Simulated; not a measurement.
# H2S8Sb2Co, PBE: a self-consistent calculation at fixed positions

Program: an electronic-structure code (development build), plane waves with its own PAW datasets. The cell is a crystal's, with a point defect. It was generated, and needn't be a real material.

## Input

Lengths are in Å, energies in eV and positions fractional. Keys for the starting density, mixing and convergence are left out.

```yaml
crystal:
  lattice:
    - [5.790978, 0.013857, -0.03311]
    - [0.014006, 5.822482, -0.008526]
    - [-0.053412, -0.013609, 9.38604]
  atoms:
    - { symbol: H, position: [0.510974, 0.037977, 0.50514] }
    - { symbol: S, position: [0.232413, 0.25209, 0.107413] }
    - { symbol: S, position: [0.797793, 0.735777, 0.167693] }
    - { symbol: S, position: [0.163647, 0.743095, 0.845846] }
    - { symbol: S, position: [0.802632, 0.269006, 0.873349] }
    - { symbol: H, position: [0.040523, 0.999508, 0.004646] }
    - { symbol: S, position: [0.752997, 0.792867, 0.669513] }
    - { symbol: S, position: [0.246409, 0.180605, 0.644534] }
    - { symbol: S, position: [0.783378, 0.236295, 0.343229] }
    - { symbol: S, position: [0.269754, 0.804693, 0.340673] }
    - { symbol: Sb, position: [0.011116, 0.53636, 0.006943] }
    - { symbol: Sb, position: [0.95087, 0.987427, 0.490887] }
    - { symbol: Co, position: [0.72011, 0.587808, 0.35007] }
kpoints:
  mp_grid: { grid: [3, 3, 2], shift: [0.0, 0.5, 0.0] }
magnetization:
  spin_polarized: false
scf:
  occupations: { method: fermi_dirac }
  lower_state_search: "off"
hamiltonian:
  pseudopotentials: { kind: paw }
  xc: pbe
basis:
  ecutwfc: 420
```

## Result

- Free energy: -25334.0812 eV per cell, -1948.7755 eV per atom (its zero depends on the PAW datasets)
- Energy extrapolated to zero smearing: -25333.8382 eV per cell
- Valence electrons: 97
- k-points at the start of the run: 10
- Spin: not polarised

Electrons near each atom are the smooth valence density's integral over a sphere (radii in Å: H 0.66, S 1.32, Sb 1.40, Co 1.39). The spheres may overlap, only waves up to 11 Å⁻¹ are summed, and the values aren't ionic charges.

| Atom | Electrons |
|---|---|
| H 1 | 0.43 |
| S 2 | 5.19 |
| S 3 | 5.59 |
| S 4 | 5.33 |
| S 5 | 5.15 |
| H 6 | 0.42 |
| S 7 | 5.10 |
| S 8 | 5.02 |
| S 9 | 5.51 |
| S 10 | 5.01 |
| Sb 11 | 13.66 |
| Sb 12 | 13.28 |
| Co 13 | 16.83 |

Long-wave Fourier components of the smooth valence density, as its integral over the cell times exp(-iG·r), in electrons:

| h k l | d, Å | Re | Im |
|---|---|---|---|
| 0 0 1 | 9.386 | -7.66 | -14.4 |
| 0 1 0 | 5.822 | -7.17 | 11.5 |
| 1 0 0 | 5.791 | 28.0 | 17.9 |
| 0 1 -1 | 4.954 | -25.4 | -14.9 |
| 1 0 -1 | 4.953 | -5.87 | -15.5 |
| 0 1 1 | 4.941 | -12.7 | 6.83 |
| 1 0 1 | 4.903 | 19.2 | -10.8 |
| 0 0 2 | 4.693 | 10.4 | 14.8 |
| 1 1 0 | 4.116 | -6.22 | -7.89 |
| 1 -1 0 | 4.096 | 9.32 | -12.4 |
| 1 1 -1 | 3.783 | -4.18 | 5.24 |
| 1 -1 -1 | 3.762 | -16.3 | 8.04 |
| 1 1 1 | 3.755 | -27.0 | 10.7 |
| 1 -1 1 | 3.746 | -31.6 | -5.02 |

This state isn't known to be the ground state.
